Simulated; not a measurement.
# Na4Mg2Pb2, PBE: a self-consistent calculation at fixed positions

Program: an electronic-structure code (development build), plane waves with its own PAW datasets. The cell matches entry 4338303 of the Crystallography Open Database, at 1.000 times its volume per atom.

## Input

Lengths are in Å, energies in eV and positions fractional. Keys for the starting density, mixing and convergence are left out.

```yaml
crystal:
  lattice:
    - [5.110579, 0.0, 0.0]
    - [-2.555289, 4.425891, 0.0]
    - [0.0, 0.0, 10.172152]
  atoms:
    - { symbol: Na, position: [0.3333, 0.6667, 0.5808] }
    - { symbol: Na, position: [0.6666, 0.3333, 0.0808] }
    - { symbol: Na, position: [0.3333, 0.6667, 0.9192] }
    - { symbol: Na, position: [0.6667, 0.3334, 0.4192] }
    - { symbol: Mg, position: [0.0, 0.0, 0.25] }
    - { symbol: Mg, position: [0.0, 0.0, 0.75] }
    - { symbol: Pb, position: [0.3333, 0.6667, 0.25] }
    - { symbol: Pb, position: [0.6666, 0.3333, 0.75] }
kpoints:
  mp_grid: { grid: [4, 4, 2], shift: [0.0, 0.0, 0.0] }
magnetization:
  spin_polarized: false
scf:
  occupations: { method: fermi_dirac }
  lower_state_search: "off"
hamiltonian:
  pseudopotentials: { kind: paw }
  xc: pbe
basis:
  ecutwfc: 420
```

## Result

- Free energy: -33607.0838 eV per cell, -4200.8855 eV per atom (its zero depends on the PAW datasets)
- Energy extrapolated to zero smearing: -33607.0525 eV per cell
- Valence electrons: 84
- k-points at the start of the run: 20
- Spin: not polarised

Electrons near each atom are the smooth valence density's integral over a sphere (radii in Å: Na 1.40, Mg 1.40, Pb 1.40). The spheres may overlap, only waves up to 11 Å⁻¹ are summed, and the values aren't ionic charges.

| Atom | Electrons |
|---|---|
| Na 1 | 8.25 |
| Na 2 | 8.25 |
| Na 3 | 8.25 |
| Na 4 | 8.25 |
| Mg 5 | 8.83 |
| Mg 6 | 8.83 |
| Pb 7 | 12.16 |
| Pb 8 | 12.16 |

Long-wave Fourier components of the smooth valence density, as its integral over the cell times exp(-iG·r), in electrons:

| h k l | d, Å | Re | Im |
|---|---|---|---|
| 0 0 2 | 5.086 | -22.8 | 0.00 |
| 1 0 0 | 4.426 | -9.12 | -0.01 |
| 0 1 0 | 4.426 | -9.12 | 0.00 |
| 1 -1 0 | 4.426 | -9.13 | -0.01 |
| 1 0 1 | 4.058 | -4.55 | -0.01 |
| 1 0 -1 | 4.058 | 4.55 | 0.00 |
| 0 1 1 | 4.058 | 4.56 | 0.00 |
| 0 1 -1 | 4.058 | -4.55 | 0.00 |
| 1 -1 1 | 4.058 | 4.55 | 0.00 |
| 1 -1 -1 | 4.058 | -4.55 | 0.00 |
| 1 0 2 | 3.339 | -13.8 | 0.00 |
| 1 0 -2 | 3.339 | -13.7 | 0.00 |
| 0 1 2 | 3.339 | -13.8 | 0.00 |
| 0 1 -2 | 3.339 | -13.8 | 0.00 |

This state isn't known to be the ground state.
